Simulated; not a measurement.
# Au2Rb2F8, a composed functional: a self-consistent calculation at fixed positions

Program: an electronic-structure code (development build), plane waves with its own PAW datasets. The cell is a known structure type with other elements put in, at an estimated volume. It was generated, and needn't be a real material.

## Input

Lengths are in Å, energies in eV and positions fractional. Keys for the starting density, mixing and convergence are left out.

```yaml
crystal:
  lattice:
    - [0.0, 6.152285, 0.0]
    - [6.152285, 0.0, 0.0]
    - [3.076142, 3.076142, -5.59933]
  atoms:
    - { symbol: Au, position: [0.5, 0.0, 0.0] }
    - { symbol: Au, position: [0.0, 0.5, 0.0] }
    - { symbol: Rb, position: [0.25, 0.25, 0.5] }
    - { symbol: Rb, position: [0.75, 0.75, 0.5] }
    - { symbol: F, position: [0.7667, 0.2667, 0.7668] }
    - { symbol: F, position: [0.2667, 0.4665, 0.7668] }
    - { symbol: F, position: [0.4665, 0.9665, 0.7668] }
    - { symbol: F, position: [0.9665, 0.7667, 0.7668] }
    - { symbol: F, position: [0.7333, 0.5335, 0.2332] }
    - { symbol: F, position: [0.2333, 0.7333, 0.2332] }
    - { symbol: F, position: [0.0335, 0.2333, 0.2332] }
    - { symbol: F, position: [0.5335, 0.0335, 0.2332] }
kpoints:
  mp_grid: { grid: [4, 4, 3], shift: [0.5, 0.5, 0.5] }
magnetization:
  spin_polarized: false
scf:
  occupations: { method: fermi_dirac }
  lower_state_search: "off"
hamiltonian:
  pseudopotentials: { kind: paw }
  xc: { exchange: r2scan, correlation: pbe }
basis:
  ecutwfc: 500
```

## Result

- Free energy: -39356.5223 eV per cell, -3279.7102 eV per atom (its zero depends on the PAW datasets)
- Energy extrapolated to zero smearing: -39356.5223 eV per cell
- Valence electrons: 112
- k-points at the start of the run: 16
- Spin: not polarised

Electrons near each atom are the smooth valence density's integral over a sphere (radii in Å: Au 1.40, Rb 1.40, F 0.96). The spheres may overlap, only waves up to 11 Å⁻¹ are summed, and the values aren't ionic charges.

| Atom | Electrons |
|---|---|
| Au 1 | 18.85 |
| Au 2 | 18.85 |
| Rb 3 | 7.50 |
| Rb 4 | 7.50 |
| F 5 | 6.81 |
| F 6 | 6.81 |
| F 7 | 6.81 |
| F 8 | 6.81 |
| F 9 | 6.81 |
| F 10 | 6.81 |
| F 11 | 6.81 |
| F 12 | 6.81 |

Long-wave Fourier components of the smooth valence density, as its integral over the cell times exp(-iG·r), in electrons:

| h k l | d, Å | Re | Im |
|---|---|---|---|
| 0 0 1 | 5.599 | 23.8 | 0.00 |
| 1 1 1 | 4.350 | -34.6 | 0.00 |
| 1 -1 0 | 4.350 | -34.6 | 0.00 |
| 1 1 0 | 3.435 | -37.0 | 0.00 |
| 1 1 2 | 3.435 | -37.0 | 0.00 |
| 1 -1 1 | 3.435 | -37.0 | 0.00 |
| 1 -1 -1 | 3.435 | -37.0 | 0.00 |
| 0 2 1 | 3.076 | 18.3 | 0.00 |
| 2 0 1 | 3.076 | 18.3 | 0.00 |
| 0 0 2 | 2.800 | -11.9 | 0.00 |
| 0 2 0 | 2.696 | 12.1 | 0.00 |
| 0 2 2 | 2.696 | 12.1 | 0.00 |
| 2 0 0 | 2.696 | 12.1 | 0.00 |
| 2 0 2 | 2.696 | 12.1 | 0.00 |

This state isn't known to be the ground state.
